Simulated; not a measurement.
# C2SAlF3H4, a composed functional: a self-consistent calculation at fixed positions

Program: an electronic-structure code (development build), plane waves with its own PAW datasets. The system is an isolated atom, molecule or cluster in a periodic box.

## Input

Lengths are in Å, energies in eV and positions fractional. Keys for the starting density, mixing and convergence are left out.

```yaml
crystal:
  lattice:
    - [9.994832, 0.0, 0.0]
    - [0.0, 11.184868, 0.0]
    - [0.0, 0.0, 12.200146]
  atoms:
    - { symbol: C, position: [0.48970484, 0.607929869, 0.335878431] }
    - { symbol: S, position: [0.530390273, 0.594598604, 0.476142126] }
    - { symbol: C, position: [0.506178776, 0.435222085, 0.485308491] }
    - { symbol: Al, position: [0.514663865, 0.384434908, 0.639494593] }
    - { symbol: F, position: [0.358280775, 0.631370022, 0.324530504] }
    - { symbol: H, position: [0.509278567, 0.530167854, 0.293517482] }
    - { symbol: H, position: [0.544065427, 0.679839206, 0.298319711] }
    - { symbol: F, position: [0.385815706, 0.407779005, 0.443788515] }
    - { symbol: H, position: [0.585112466, 0.390247174, 0.440418947] }
    - { symbol: H, position: [0.641719225, 0.398482596, 0.706482518] }
    - { symbol: F, position: [0.369371276, 0.320160794, 0.705412773] }
kpoints:
  mp_grid: { grid: [1, 1, 1], shift: [0.0, 0.0, 0.0] }
magnetization:
  spin_polarized: false
scf:
  occupations: { method: fermi_dirac, width: 0.0162 }
  lower_state_search: "off"
hamiltonian:
  pseudopotentials: { kind: paw }
  xc: { exchange: rpbe, correlation: lda }
basis:
  ecutwfc: 420
```

## Result

- Free energy: -4516.2774 eV per cell, -410.5707 eV per atom (its zero depends on the PAW datasets)
- Energy extrapolated to zero smearing: -4516.2774 eV per cell
- Valence electrons: 42
- k-points at the start of the run: 1
- Spin: not polarised

Electrons near each atom are the smooth valence density's integral over a sphere (radii in Å: C 1.06, S 1.32, Al 1.40, F 0.96, H 0.66). The spheres may overlap, only waves up to 11 Å⁻¹ are summed, and the values aren't ionic charges.

| Atom | Electrons |
|---|---|
| C 1 | 5.00 |
| S 2 | 5.79 |
| C 3 | 4.80 |
| Al 4 | 2.67 |
| F 5 | 6.87 |
| H 6 | 0.98 |
| H 7 | 0.92 |
| F 8 | 6.88 |
| H 9 | 0.91 |
| H 10 | 0.73 |
| F 11 | 6.69 |

Long-wave Fourier components of the smooth valence density, as its integral over the cell times exp(-iG·r), in electrons:

| h k l | d, Å | Re | Im |
|---|---|---|---|
| 0 0 1 | 12.200 | -26.3 | -5.56 |
| 0 1 0 | 11.185 | -29.4 | -2.77 |
| 1 0 0 | 9.995 | -32.7 | -12.4 |
| 0 1 1 | 8.245 | 33.8 | 7.64 |
| 0 1 -1 | 8.245 | 5.86 | -4.69 |
| 1 0 1 | 7.732 | 19.3 | 11.2 |
| 1 0 -1 | 7.732 | 23.2 | 1.07 |
| 1 1 0 | 7.453 | 20.4 | 8.78 |
| 1 -1 0 | 7.453 | 26.2 | 5.93 |
| 1 1 1 | 6.360 | -21.4 | -16.5 |
| 1 1 -1 | 6.360 | -7.38 | 6.51 |
| 1 -1 1 | 6.360 | -5.28 | -2.11 |
| 1 -1 -1 | 6.360 | -30.8 | -4.45 |
| 0 0 2 | 6.100 | -0.05 | 10.5 |

This state isn't known to be the ground state.
